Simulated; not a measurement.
# Rb2F8Au2, r2SCAN: a self-consistent calculation at fixed positions

Program: an electronic-structure code (development build), plane waves with its own PAW datasets. The cell matches entry 1510144 of the Crystallography Open Database, at 1.001 times its volume per atom.

## Input

Lengths are in Å, energies in eV and positions fractional. Keys for the starting density, mixing and convergence are left out.

```yaml
crystal:
  lattice:
    - [0.0, 6.182345, 0.0]
    - [6.182345, 0.0, 0.0]
    - [3.091172, 3.091172, -5.927248]
  atoms:
    - { symbol: Rb, position: [0.25, 0.25, 0.5] }
    - { symbol: Rb, position: [0.75, 0.75, 0.5] }
    - { symbol: F, position: [0.781, 0.281, 0.762] }
    - { symbol: F, position: [0.281, 0.457, 0.762] }
    - { symbol: F, position: [0.457, 0.957, 0.762] }
    - { symbol: F, position: [0.957, 0.781, 0.762] }
    - { symbol: F, position: [0.719, 0.543, 0.238] }
    - { symbol: F, position: [0.219, 0.719, 0.238] }
    - { symbol: F, position: [0.043, 0.219, 0.238] }
    - { symbol: F, position: [0.543, 0.043, 0.238] }
    - { symbol: Au, position: [0.5, 0.0, 0.0] }
    - { symbol: Au, position: [0.0, 0.5, 0.0] }
kpoints:
  mp_grid: { grid: [4, 4, 3], shift: [0.5, 0.5, 0.5] }
magnetization:
  spin_polarized: false
scf:
  occupations: { method: fermi_dirac, width: 0.0297 }
  lower_state_search: "off"
hamiltonian:
  pseudopotentials: { kind: paw }
  xc: r2scan
basis:
  ecutwfc: 500
```

## Result

- Free energy: -39360.9158 eV per cell, -3280.0763 eV per atom (its zero depends on the PAW datasets)
- Energy extrapolated to zero smearing: -39360.9158 eV per cell
- Valence electrons: 112
- k-points at the start of the run: 16
- Spin: not polarised

Electrons near each atom are the smooth valence density's integral over a sphere (radii in Å: Rb 1.40, F 0.96, Au 1.40). The spheres may overlap, only waves up to 11 Å⁻¹ are summed, and the values aren't ionic charges.

| Atom | Electrons |
|---|---|
| Rb 1 | 7.48 |
| Rb 2 | 7.48 |
| F 3 | 6.68 |
| F 4 | 6.68 |
| F 5 | 6.68 |
| F 6 | 6.68 |
| F 7 | 6.68 |
| F 8 | 6.68 |
| F 9 | 6.68 |
| F 10 | 6.68 |
| Au 11 | 17.88 |
| Au 12 | 17.88 |

Long-wave Fourier components of the smooth valence density, as its integral over the cell times exp(-iG·r), in electrons:

| h k l | d, Å | Re | Im |
|---|---|---|---|
| 0 0 1 | 5.927 | 22.4 | 0.00 |
| 1 1 1 | 4.372 | -31.1 | 0.00 |
| 1 -1 0 | 4.372 | -31.1 | 0.00 |
| 1 1 0 | 3.518 | -36.9 | 0.00 |
| 1 -1 1 | 3.518 | -36.9 | 0.00 |
| 1 -1 -1 | 3.518 | -36.9 | 0.00 |
| 1 1 2 | 3.518 | -36.9 | 0.00 |
| 0 2 1 | 3.091 | 12.3 | 0.00 |
| 2 0 1 | 3.091 | 12.3 | 0.00 |
| 0 0 2 | 2.964 | -11.9 | 0.00 |
| 0 2 0 | 2.741 | 12.2 | 0.00 |
| 2 0 0 | 2.741 | 12.2 | 0.00 |
| 0 2 2 | 2.741 | 12.2 | 0.00 |
| 2 0 2 | 2.741 | 12.2 | 0.00 |

This state isn't known to be the ground state.
